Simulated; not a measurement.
# YC, PBE: a self-consistent calculation at fixed positions

Program: an electronic-structure code (development build), plane waves with its own PAW datasets. The cell is a known structure type with other elements put in, then strained and with its atoms displaced. It was generated, and needn't be a real material.

## Input

Lengths are in Å, energies in eV and positions fractional. Keys for the starting density, mixing and convergence are left out.

```yaml
crystal:
  lattice:
    - [0.020966, 2.556113, 2.626725]
    - [2.680006, -0.0099, 2.657592]
    - [2.678432, 2.585406, -0.008326]
  atoms:
    - { symbol: "Y", position: [0.473697, 0.432713, 0.541614] }
    - { symbol: C, position: [0.030548, 0.99608, 0.993876] }
kpoints:
  mp_grid: { grid: [6, 6, 6], shift: [0.5, 0.5, 0.5] }
magnetization:
  spin_polarized: false
scf:
  occupations: { method: fermi_dirac }
  lower_state_search: "off"
hamiltonian:
  pseudopotentials: { kind: paw }
  xc: pbe
basis:
  ecutwfc: 420
```

## Result

- Free energy: -4099.3196 eV per cell, -2049.6598 eV per atom (its zero depends on the PAW datasets)
- Energy extrapolated to zero smearing: -4099.2851 eV per cell
- Valence electrons: 15
- k-points at the start of the run: 108
- Spin: not polarised

Electrons near each atom are the smooth valence density's integral over a sphere (radii in Å: Y 1.40, C 1.06). The spheres may overlap, only waves up to 11 Å⁻¹ are summed, and the values aren't ionic charges.

| Atom | Electrons |
|---|---|
| Y 1 | 8.92 |
| C 2 | 3.49 |

Long-wave Fourier components of the smooth valence density, as its integral over the cell times exp(-iG·r), in electrons:

| h k l | d, Å | Re | Im |
|---|---|---|---|
| 0 1 0 | 3.052 | -2.45 | -2.16 |
| 0 0 1 | 3.050 | -2.74 | 1.49 |
| 1 1 1 | 3.037 | -2.64 | -2.04 |
| 1 0 0 | 3.005 | -2.85 | -1.34 |
| 0 1 1 | 2.669 | 6.56 | 0.85 |
| 1 1 0 | 2.646 | 5.75 | 2.09 |
| 1 0 1 | 2.575 | 6.22 | -0.72 |
| 1 2 1 | 1.887 | 2.77 | 1.59 |
| 1 0 -1 | 1.871 | 3.12 | 0.79 |
| 1 1 2 | 1.860 | 3.31 | 0.08 |
| 0 1 -1 | 1.860 | 2.75 | 1.50 |
| 1 -1 0 | 1.846 | 3.15 | -0.79 |
| 2 1 1 | 1.832 | 2.86 | 0.81 |
| 1 2 2 | 1.607 | -0.93 | -0.81 |

This state isn't known to be the ground state.
